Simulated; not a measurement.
# S4As4Rh4, r2SCAN: a self-consistent calculation at fixed positions

Program: an electronic-structure code (development build), plane waves with its own PAW datasets. The cell is a slab in vacuum. It was generated, and needn't be a real material.

## Input

Lengths are in Å, energies in eV and positions fractional. Keys for the starting density, mixing and convergence are left out.

```yaml
crystal:
  lattice:
    - [5.488807, 0.0, 0.0]
    - [-0.018907, 5.716143, 0.0]
    - [0.0, 0.0, 21.28847114]
  atoms:
    - { symbol: S, position: [0.008497, 0.970417, 0.56618029] }
    - { symbol: S, position: [0.513638, 0.004495, 0.42382835] }
    - { symbol: S, position: [0.491564, 0.489579, 0.56709662] }
    - { symbol: S, position: [0.011575, 0.479204, 0.42810267] }
    - { symbol: As, position: [0.629948, 0.616379, 0.46129077] }
    - { symbol: As, position: [0.894881, 0.369588, 0.59814725] }
    - { symbol: As, position: [0.128958, 0.867094, 0.40061033] }
    - { symbol: As, position: [0.396548, 0.103443, 0.53525046] }
    - { symbol: Rh, position: [0.390441, 0.376746, 0.39927715] }
    - { symbol: Rh, position: [0.123066, 0.615138, 0.53481671] }
    - { symbol: Rh, position: [0.893355, 0.109233, 0.46495233] }
    - { symbol: Rh, position: [0.64224, 0.858201, 0.60072285] }
kpoints:
  mp_grid: { grid: [4, 3, 1], shift: [0.5, 0.0, 0.0] }
magnetization:
  spin_polarized: false
scf:
  occupations: { method: cold, width: 0.0136 }
  lower_state_search: "off"
hamiltonian:
  pseudopotentials: { kind: paw }
  xc: r2scan
efield:
  axis: 3
  dipole_correction: true
basis:
  ecutwfc: 500
```

## Result

- Free energy: -48736.9677 eV per cell, -4061.4140 eV per atom (its zero depends on the PAW datasets)
- Energy extrapolated to zero smearing: -48736.9677 eV per cell
- Valence electrons: 152
- k-points at the start of the run: 6
- Spin: not polarised

Electrons near each atom are the smooth valence density's integral over a sphere (radii in Å: S 1.32, As 1.40, Rh 1.40). The spheres may overlap, only waves up to 11 Å⁻¹ are summed, and the values aren't ionic charges.

| Atom | Electrons |
|---|---|
| S 1 | 5.79 |
| S 2 | 5.66 |
| S 3 | 5.67 |
| S 4 | 5.69 |
| As 5 | 14.22 |
| As 6 | 14.08 |
| As 7 | 14.17 |
| As 8 | 14.17 |
| Rh 9 | 16.47 |
| Rh 10 | 16.63 |
| Rh 11 | 16.52 |
| Rh 12 | 16.37 |

Long-wave Fourier components of the smooth valence density, as its integral over the cell times exp(-iG·r), in electrons:

| h k l | d, Å | Re | Im |
|---|---|---|---|
| 0 0 1 | 21.288 | -134 | -0.93 |
| 0 0 2 | 10.644 | 88.6 | 1.33 |
| 0 0 3 | 7.096 | -32.7 | -0.97 |
| 0 1 0 | 5.716 | -0.41 | 2.34 |
| 0 1 1 | 5.521 | -2.24 | -1.07 |
| 0 1 -1 | 5.521 | 2.63 | -2.91 |
| 1 0 0 | 5.489 | 1.46 | 0.72 |
| 0 0 4 | 5.322 | -13.8 | 0.04 |
| 1 0 1 | 5.315 | -15.6 | 1.08 |
| 1 0 -1 | 5.315 | 11.9 | -2.25 |
| 0 1 2 | 5.036 | 4.23 | -0.12 |
| 0 1 -2 | 5.036 | -3.52 | 2.32 |
| 1 0 2 | 4.878 | 21.9 | -2.28 |
| 1 0 -2 | 4.878 | -16.3 | 2.73 |

This state isn't known to be the ground state.
